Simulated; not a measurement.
# Co2Sb2, a composed functional: a self-consistent calculation at fixed positions

Program: an electronic-structure code (development build), plane waves with its own PAW datasets. The cell matches entry 9008885 of the Crystallography Open Database, at 1.013 times its volume per atom.

## Input

Lengths are in Å, energies in eV and positions fractional. Keys for the starting density, mixing and convergence are left out.

```yaml
crystal:
  lattice:
    - [1.941256, 3.36235, 0.0]
    - [-1.941256, 3.36235, 0.0]
    - [0.0, 0.0, 5.210159]
  atoms:
    - { symbol: Co, position: [0.0, 0.0, 0.0], spin: -3.0 }
    - { symbol: Co, position: [0.0, 0.0, 0.5], spin: 3.0 }
    - { symbol: Sb, position: [0.33333, 0.33334, 0.25] }
    - { symbol: Sb, position: [0.66666, 0.66667, 0.75] }
kpoints:
  mp_grid: { grid: [5, 5, 4], shift: [0, 0, 0] }
magnetization:
  spin_polarized: true
scf:
  occupations: { method: fermi_dirac }
hamiltonian:
  pseudopotentials: { kind: paw }
  xc:
    exchange: pbe
    correlation: pbe
    exx: { coeff: 0.437, omega: 0.162 }
basis:
  ecutwfc: 420
```

## Result

- Free energy: -23231.1534 eV per cell, -5807.7884 eV per atom (its zero depends on the PAW datasets)
- Energy extrapolated to zero smearing: -23231.1354 eV per cell
- Valence electrons: 64
- k-points at the start of the run: 17
- Spin: collinear
- Total spin moment of the cell: about 2.8 μB

Electrons near each atom are the smooth valence density's integral over a sphere (radii in Å: Co 1.39, Sb 1.40). The spheres may overlap, only waves up to 11 Å⁻¹ are summed, and the values aren't ionic charges. The spin moments are the program's own, from other spheres that don't overlap.

| Atom | Electrons | Spin moment, μB |
|---|---|---|
| Co 1 | 16.93 | 1.61 |
| Co 2 | 16.80 | 2.14 |
| Sb 3 | 13.38 | -0.21 |
| Sb 4 | 13.38 | -0.21 |

Long-wave Fourier components of the smooth valence density, as its integral over the cell times exp(-iG·r), in electrons:

| h k l | d, Å | Re | Im |
|---|---|---|---|
| 0 0 1 | 5.210 | 0.08 | 0.00 |
| 1 1 0 | 3.362 | 16.9 | 0.00 |
| 0 1 0 | 3.362 | 16.9 | 0.00 |
| 1 0 0 | 3.362 | 16.9 | 0.00 |
| 1 1 1 | 2.825 | 14.7 | 0.00 |
| 1 1 -1 | 2.825 | -14.5 | 0.00 |
| 0 1 1 | 2.825 | -14.5 | 0.00 |
| 0 1 -1 | 2.825 | 14.7 | 0.00 |
| 1 0 1 | 2.825 | -14.5 | 0.00 |
| 1 0 -1 | 2.825 | 14.7 | 0.00 |
| 0 0 2 | 2.605 | 7.62 | 0.00 |
| 0 1 2 | 2.059 | 25.7 | 0.00 |
| 0 1 -2 | 2.059 | 25.7 | 0.00 |
| 1 0 2 | 2.059 | 25.7 | 0.00 |

This state isn't known to be the ground state.
